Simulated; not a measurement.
# BPd3Ga, PBE: a self-consistent calculation at fixed positions

Program: an electronic-structure code (development build), plane waves with its own PAW datasets. The cell is a known structure type with other elements put in, at an estimated volume. It was generated, and needn't be a real material.

## Input

Lengths are in Å, energies in eV and positions fractional. Keys for the starting density, mixing and convergence are left out.

```yaml
crystal:
  lattice:
    - [3.97688279, 0.0, 0.0]
    - [0.0, 3.97688279, 0.0]
    - [0.0, 0.0, 3.97688279]
  atoms:
    - { symbol: B, position: [0.5, 0.5, 0.5] }
    - { symbol: Pd, position: [0.0, 0.5, 0.5], spin: 1, spin_axis: [-0.08131, -0.67761, 0.73091] }
    - { symbol: Pd, position: [0.5, 0.0, 0.5], spin: 1, spin_axis: [0.48038, -0.32268, -0.81555] }
    - { symbol: Pd, position: [0.5, 0.5, 0.0], spin: 1, spin_axis: [-0.71052, 0.51347, 0.48116] }
    - { symbol: Ga, position: [0.0, 0.0, 0.0] }
kpoints:
  mp_grid: { grid: [5, 5, 5], shift: [0.0, 0.0, 0.0] }
magnetization:
  noncollinear: true
  spin_orbit: false
scf:
  occupations: { method: fermi_dirac, width: 0.0216 }
hamiltonian:
  pseudopotentials: { kind: paw }
  xc: pbe
basis:
  ecutwfc: 420
```

## Result

- Free energy: -24857.8263 eV per cell, -4971.5653 eV per atom (its zero depends on the PAW datasets)
- Energy extrapolated to zero smearing: -24857.8200 eV per cell
- Valence electrons: 70
- k-points at the start of the run: 27
- Spin: spinor wavefunctions, with every site's spin moment under 0.01 μB

Electrons near each atom are the smooth valence density's integral over a sphere (radii in Å: B 1.15, Pd 1.40, Ga 1.40). The spheres may overlap, only waves up to 11 Å⁻¹ are summed, and the values aren't ionic charges.

| Atom | Electrons |
|---|---|
| B 1 | 3.94 |
| Pd 2 | 17.80 |
| Pd 3 | 17.80 |
| Pd 4 | 17.80 |
| Ga 5 | 11.92 |

Long-wave Fourier components of the smooth valence density, as its integral over the cell times exp(-iG·r), in electrons:

| h k l | d, Å | Re | Im |
|---|---|---|---|
| 0 0 1 | 3.977 | -5.48 | 0.00 |
| 0 1 0 | 3.977 | -5.48 | 0.00 |
| 1 0 0 | 3.977 | -5.48 | 0.00 |
| 0 1 1 | 2.812 | -1.10 | 0.00 |
| 0 1 -1 | 2.812 | -1.10 | 0.00 |
| 1 0 1 | 2.812 | -1.10 | 0.00 |
| 1 0 -1 | 2.812 | -1.10 | 0.00 |
| 1 1 0 | 2.812 | -1.10 | 0.00 |
| 1 -1 0 | 2.812 | -1.10 | 0.00 |
| 1 1 1 | 2.296 | 33.6 | 0.00 |
| 1 1 -1 | 2.296 | 33.6 | 0.00 |
| 1 -1 1 | 2.296 | 33.6 | 0.00 |
| 1 -1 -1 | 2.296 | 33.6 | 0.00 |
| 0 0 2 | 1.988 | 29.3 | 0.00 |

This state isn't known to be the ground state.
